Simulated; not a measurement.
# NiZn, r2SCAN: a self-consistent calculation at fixed positions

Program: an electronic-structure code (development build), plane waves with its own PAW datasets. The cell is a known structure type with other elements put in, at an estimated volume. It was generated, and needn't be a real material.

## Input

Lengths are in Å, energies in eV and positions fractional. Keys for the starting density, mixing and convergence are left out.

```yaml
crystal:
  lattice:
    - [2.743496, 0.0, 0.0]
    - [0.0, 2.743496, 0.0]
    - [0.0, 0.0, 3.362315]
  atoms:
    - { symbol: Ni, position: [0.0, 0.0, 0.0] }
    - { symbol: Zn, position: [0.5, 0.5, 0.5] }
kpoints:
  mp_grid: { grid: [7, 7, 5], shift: [0.0, 0.0, 0.0] }
magnetization:
  spin_polarized: false
scf:
  occupations: { method: fermi_dirac, width: 0.1344 }
  lower_state_search: "off"
hamiltonian:
  pseudopotentials: { kind: paw }
  xc: r2scan
basis:
  ecutwfc: 500
```

## Result

- Free energy: -9171.3974 eV per cell, -4585.6987 eV per atom (its zero depends on the PAW datasets)
- Energy extrapolated to zero smearing: -9171.3768 eV per cell
- Valence electrons: 30
- k-points at the start of the run: 30
- Spin: not polarised

Electrons near each atom are the smooth valence density's integral over a sphere (radii in Å: Ni 1.38, Zn 1.40). The spheres may overlap, only waves up to 11 Å⁻¹ are summed, and the values aren't ionic charges.

| Atom | Electrons |
|---|---|
| Ni 1 | 17.76 |
| Zn 2 | 11.63 |

Long-wave Fourier components of the smooth valence density, as its integral over the cell times exp(-iG·r), in electrons:

| h k l | d, Å | Re | Im |
|---|---|---|---|
| 0 0 1 | 3.362 | 5.41 | 0.00 |
| 0 1 0 | 2.744 | 5.00 | 0.00 |
| 1 0 0 | 2.744 | 5.00 | 0.00 |
| 0 1 1 | 2.126 | 17.7 | 0.00 |
| 0 1 -1 | 2.126 | 17.7 | 0.00 |
| 1 0 1 | 2.126 | 17.7 | 0.00 |
| 1 0 -1 | 2.126 | 17.7 | 0.00 |
| 1 1 0 | 1.940 | 16.4 | 0.00 |
| 1 -1 0 | 1.940 | 16.4 | 0.00 |
| 0 0 2 | 1.681 | 14.4 | 0.00 |
| 1 1 1 | 1.680 | 3.49 | 0.00 |
| 1 1 -1 | 1.680 | 3.49 | 0.00 |
| 1 -1 1 | 1.680 | 3.49 | 0.00 |
| 1 -1 -1 | 1.680 | 3.49 | 0.00 |

This state isn't known to be the ground state.
